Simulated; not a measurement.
# Ir2Sn8Yb2, PBE: a self-consistent calculation at fixed positions

Program: an electronic-structure code (development build), plane waves with its own PAW datasets. The cell is a known structure type with other elements put in, at an estimated volume. It was generated, and needn't be a real material.

## Input

Lengths are in Å, energies in eV and positions fractional. Keys for the starting density, mixing and convergence are left out.

```yaml
crystal:
  lattice:
    - [0.0, 6.811827, 0.0]
    - [6.811827, 0.0, 0.0]
    - [3.405914, 3.405914, -5.857007]
  atoms:
    - { symbol: Ir, position: [0.25, 0.25, 0.5] }
    - { symbol: Ir, position: [0.75, 0.75, 0.5] }
    - { symbol: Sn, position: [0.70742, 0.5237, 0.26888] }
    - { symbol: Sn, position: [0.5237, 0.0237, 0.26888] }
    - { symbol: Sn, position: [0.0237, 0.20742, 0.26888] }
    - { symbol: Sn, position: [0.20742, 0.70742, 0.26888] }
    - { symbol: Sn, position: [0.79258, 0.29258, 0.73112] }
    - { symbol: Sn, position: [0.9763, 0.79258, 0.73112] }
    - { symbol: Sn, position: [0.4763, 0.9763, 0.73112] }
    - { symbol: Sn, position: [0.29258, 0.4763, 0.73112] }
    - { symbol: Yb, position: [0.0, 0.0, 0.0] }
    - { symbol: Yb, position: [0.5, 0.5, 0.0] }
kpoints:
  mp_grid: { grid: [3, 3, 3], shift: [0.0, 0.0, 0.0] }
magnetization:
  spin_polarized: false
scf:
  occupations: { method: methfessel_paxton, width: 0.0656 }
  lower_state_search: "off"
hamiltonian:
  pseudopotentials: { kind: paw }
  xc: pbe
basis:
  ecutwfc: 420
```

## Result

- Free energy: -99657.2410 eV per cell, -8304.7701 eV per atom (its zero depends on the PAW datasets)
- Energy extrapolated to zero smearing: -99657.2409 eV per cell
- Valence electrons: 194
- k-points at the start of the run: 6
- Spin: not polarised

Electrons near each atom are the smooth valence density's integral over a sphere (radii in Å: Ir 1.40, Sn 1.40, Yb 1.40). The spheres may overlap, only waves up to 11 Å⁻¹ are summed, and the values aren't ionic charges.

| Atom | Electrons |
|---|---|
| Ir 1 | 15.91 |
| Ir 2 | 15.91 |
| Sn 3 | 12.28 |
| Sn 4 | 12.28 |
| Sn 5 | 12.28 |
| Sn 6 | 12.28 |
| Sn 7 | 12.28 |
| Sn 8 | 12.28 |
| Sn 9 | 12.28 |
| Sn 10 | 12.28 |
| Yb 11 | 22.31 |
| Yb 12 | 22.31 |

Long-wave Fourier components of the smooth valence density, as its integral over the cell times exp(-iG·r), in electrons:

| h k l | d, Å | Re | Im |
|---|---|---|---|
| 0 0 1 | 5.857 | 2.07 | 0.00 |
| 1 1 1 | 4.817 | 41.7 | 0.00 |
| 1 -1 0 | 4.817 | 41.7 | 0.00 |
| 1 1 2 | 3.720 | 15.6 | 0.00 |
| 1 -1 1 | 3.720 | 15.6 | 0.00 |
| 1 -1 -1 | 3.720 | 15.6 | 0.00 |
| 1 1 0 | 3.720 | 15.6 | 0.00 |
| 0 2 1 | 3.406 | 28.6 | 0.00 |
| 2 0 1 | 3.406 | 28.6 | 0.00 |
| 1 -2 0 | 2.948 | -32.6 | 0.00 |
| 1 -2 -1 | 2.948 | -32.6 | 0.00 |
| 2 -1 0 | 2.948 | 32.6 | 0.00 |
| 2 -1 1 | 2.948 | 32.6 | 0.00 |
| 1 2 1 | 2.948 | 32.6 | 0.00 |

This state isn't known to be the ground state.
